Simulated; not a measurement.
# LiF, PBE: a self-consistent calculation at fixed positions

Program: an electronic-structure code (development build), plane waves with its own PAW datasets. The cell is strained, with displaced atoms. It was generated, and needn't be a real material.

## Input

Lengths are in Å, energies in eV and positions fractional. Keys for the starting density, mixing and convergence are left out.

```yaml
crystal:
  lattice:
    - [0.094846, 1.973783, 2.024441]
    - [2.090357, 0.04485, 2.074438]
    - [2.048158, 1.981581, 0.087048]
  atoms:
    - { symbol: Li, position: [0.003505, 0.980853, 0.007229] }
    - { symbol: F, position: [0.468186, 0.483403, 0.514798] }
kpoints:
  mp_grid: { grid: [8, 8, 8], shift: [0.0, 0.0, 0.5] }
magnetization:
  spin_polarized: false
scf:
  occupations: { method: fermi_dirac }
  lower_state_search: "off"
hamiltonian:
  pseudopotentials: { kind: paw }
  xc: pbe
basis:
  ecutwfc: 420
```

## Result

- Free energy: -1016.1289 eV per cell, -508.0645 eV per atom (its zero depends on the PAW datasets)
- Energy extrapolated to zero smearing: -1016.1289 eV per cell
- Valence electrons: 10
- k-points at the start of the run: 256
- Spin: not polarised

Electrons near each atom are the smooth valence density's integral over a sphere (radii in Å: Li 1.40, F 0.96). The spheres may overlap, only waves up to 11 Å⁻¹ are summed, and the values aren't ionic charges.

| Atom | Electrons |
|---|---|
| Li 1 | 3.81 |
| F 2 | 6.77 |

Long-wave Fourier components of the smooth valence density, as its integral over the cell times exp(-iG·r), in electrons:

| h k l | d, Å | Re | Im |
|---|---|---|---|
| 1 1 1 | 2.388 | -3.00 | -0.92 |
| 0 1 0 | 2.317 | -2.99 | -0.29 |
| 0 0 1 | 2.256 | -2.90 | 0.35 |
| 1 0 0 | 2.244 | -2.81 | -0.94 |
| 0 1 1 | 2.018 | 5.57 | 0.16 |
| 1 1 0 | 2.002 | 5.34 | 1.35 |
| 1 0 1 | 1.954 | 5.36 | 0.32 |
| 1 2 1 | 1.472 | 3.62 | 1.00 |
| 1 1 2 | 1.422 | 3.54 | 0.29 |
| 2 1 1 | 1.411 | 3.32 | 0.98 |
| 0 1 -1 | 1.387 | 3.36 | 0.63 |
| 1 -1 0 | 1.386 | 3.39 | 0.06 |
| 1 0 -1 | 1.375 | 3.28 | 0.68 |
| 1 2 2 | 1.247 | -0.76 | -0.27 |

This state isn't known to be the ground state.
